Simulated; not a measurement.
# Zn2CaP2, PBEsol: a self-consistent calculation at fixed positions

Program: an electronic-structure code (development build), plane waves with its own PAW datasets. The cell is a known structure type with other elements put in, at an estimated volume. It was generated, and needn't be a real material.

## Input

Lengths are in Å, energies in eV and positions fractional. Keys for the starting density, mixing and convergence are left out.

```yaml
crystal:
  lattice:
    - [2.028488, 3.51344, 0.0]
    - [-2.028488, 3.51344, 0.0]
    - [0.0, 0.0, 6.956361]
  atoms:
    - { symbol: Zn, position: [0.3333, 0.3334, 0.6311] }
    - { symbol: Zn, position: [0.6667, 0.6666, 0.3689] }
    - { symbol: Ca, position: [0.0, 0.0, 0.0] }
    - { symbol: P, position: [0.3333, 0.3334, 0.2688] }
    - { symbol: P, position: [0.6667, 0.6666, 0.7312] }
kpoints:
  mp_grid: { grid: [5, 5, 3], shift: [0.0, 0.0, 0.0] }
magnetization:
  spin_polarized: false
scf:
  occupations: { method: fermi_dirac }
  lower_state_search: "off"
hamiltonian:
  pseudopotentials: { kind: paw }
  xc: pbesol
basis:
  ecutwfc: 420
```

## Result

- Free energy: -9839.0825 eV per cell, -1967.8165 eV per atom (its zero depends on the PAW datasets)
- Energy extrapolated to zero smearing: -9839.0816 eV per cell
- Valence electrons: 44
- k-points at the start of the run: 24
- Spin: not polarised

Electrons near each atom are the smooth valence density's integral over a sphere (radii in Å: Zn 1.40, Ca 1.40, P 1.39). The spheres may overlap, only waves up to 11 Å⁻¹ are summed, and the values aren't ionic charges.

| Atom | Electrons |
|---|---|
| Zn 1 | 11.35 |
| Zn 2 | 11.35 |
| Ca 3 | 8.43 |
| P 4 | 4.62 |
| P 5 | 4.62 |

Long-wave Fourier components of the smooth valence density, as its integral over the cell times exp(-iG·r), in electrons:

| h k l | d, Å | Re | Im |
|---|---|---|---|
| 0 0 1 | 6.956 | -7.36 | 0.00 |
| 0 1 0 | 3.513 | -5.26 | 0.00 |
| 1 0 0 | 3.513 | -5.24 | 0.00 |
| 1 1 0 | 3.513 | -5.24 | 0.00 |
| 0 0 2 | 3.478 | 0.17 | 0.00 |
| 0 1 1 | 3.136 | 19.4 | 0.00 |
| 0 1 -1 | 3.136 | 4.34 | 0.00 |
| 1 0 1 | 3.136 | 19.4 | 0.00 |
| 1 0 -1 | 3.136 | 4.33 | 0.00 |
| 1 1 1 | 3.136 | 4.33 | 0.00 |
| 1 1 -1 | 3.136 | 19.4 | 0.00 |
| 0 1 2 | 2.472 | -6.26 | 0.00 |
| 0 1 -2 | 2.472 | 18.8 | 0.00 |
| 1 0 2 | 2.472 | -6.26 | 0.00 |

This state isn't known to be the ground state.
